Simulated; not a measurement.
# ThSe, r2SCAN: a self-consistent calculation at fixed positions

Program: an electronic-structure code (development build), plane waves with its own PAW datasets. The cell is a known structure type with other elements put in, then strained and with its atoms displaced. It was generated, and needn't be a real material.

## Input

Lengths are in Å, energies in eV and positions fractional. Keys for the starting density, mixing and convergence are left out.

```yaml
crystal:
  lattice:
    - [0.022476, 3.017207, 3.044594]
    - [3.006542, 0.046701, 3.02037]
    - [3.03446, 3.020901, 0.018782]
  atoms:
    - { symbol: Th, position: [0.02632, 0.968183, 0.015583] }
    - { symbol: Se, position: [0.528763, 0.493292, 0.493463] }
kpoints:
  mp_grid: { grid: [5, 5, 5], shift: [0.5, 0.5, 0.5] }
magnetization:
  spin_polarized: false
scf:
  occupations: { method: fermi_dirac }
  lower_state_search: "off"
hamiltonian:
  pseudopotentials: { kind: paw }
  xc: r2scan
basis:
  ecutwfc: 500
```

## Result

- Free energy: -18726.0833 eV per cell, -9363.0416 eV per atom (its zero depends on the PAW datasets)
- Energy extrapolated to zero smearing: -18726.0574 eV per cell
- Valence electrons: 28
- k-points at the start of the run: 63
- Spin: not polarised

Electrons near each atom are the smooth valence density's integral over a sphere (radii in Å: Th 1.40, Se 1.40). The spheres may overlap, only waves up to 11 Å⁻¹ are summed, and the values aren't ionic charges.

| Atom | Electrons |
|---|---|
| Th 1 | 8.53 |
| Se 2 | 15.31 |

Long-wave Fourier components of the smooth valence density, as the integral over the cell of the density times exp(-iG·r), in electrons:

| h k l | d, Å | Re | Im |
|---|---|---|---|
| 1 1 1 | 3.509 | -6.91 | 0.85 |
| 0 0 1 | 3.480 | -6.97 | -0.99 |
| 1 0 0 | 3.474 | -6.83 | 1.33 |
| 0 1 0 | 3.437 | -7.07 | 0.48 |
| 1 1 0 | 3.023 | 14.7 | -1.37 |
| 0 1 1 | 3.009 | 14.6 | 1.29 |
| 1 0 1 | 2.995 | 14.4 | -2.49 |
| 2 1 1 | 2.143 | 9.43 | -2.62 |
| 1 1 2 | 2.141 | 9.74 | -0.70 |
| 1 0 -1 | 2.135 | 9.54 | -1.93 |
| 1 2 1 | 2.130 | 9.69 | -0.27 |
| 0 1 -1 | 2.113 | 9.54 | 0.40 |
| 1 -1 0 | 2.105 | 9.26 | -2.29 |
| 2 2 1 | 1.830 | -6.23 | 1.61 |

This state isn't known to be the ground state.
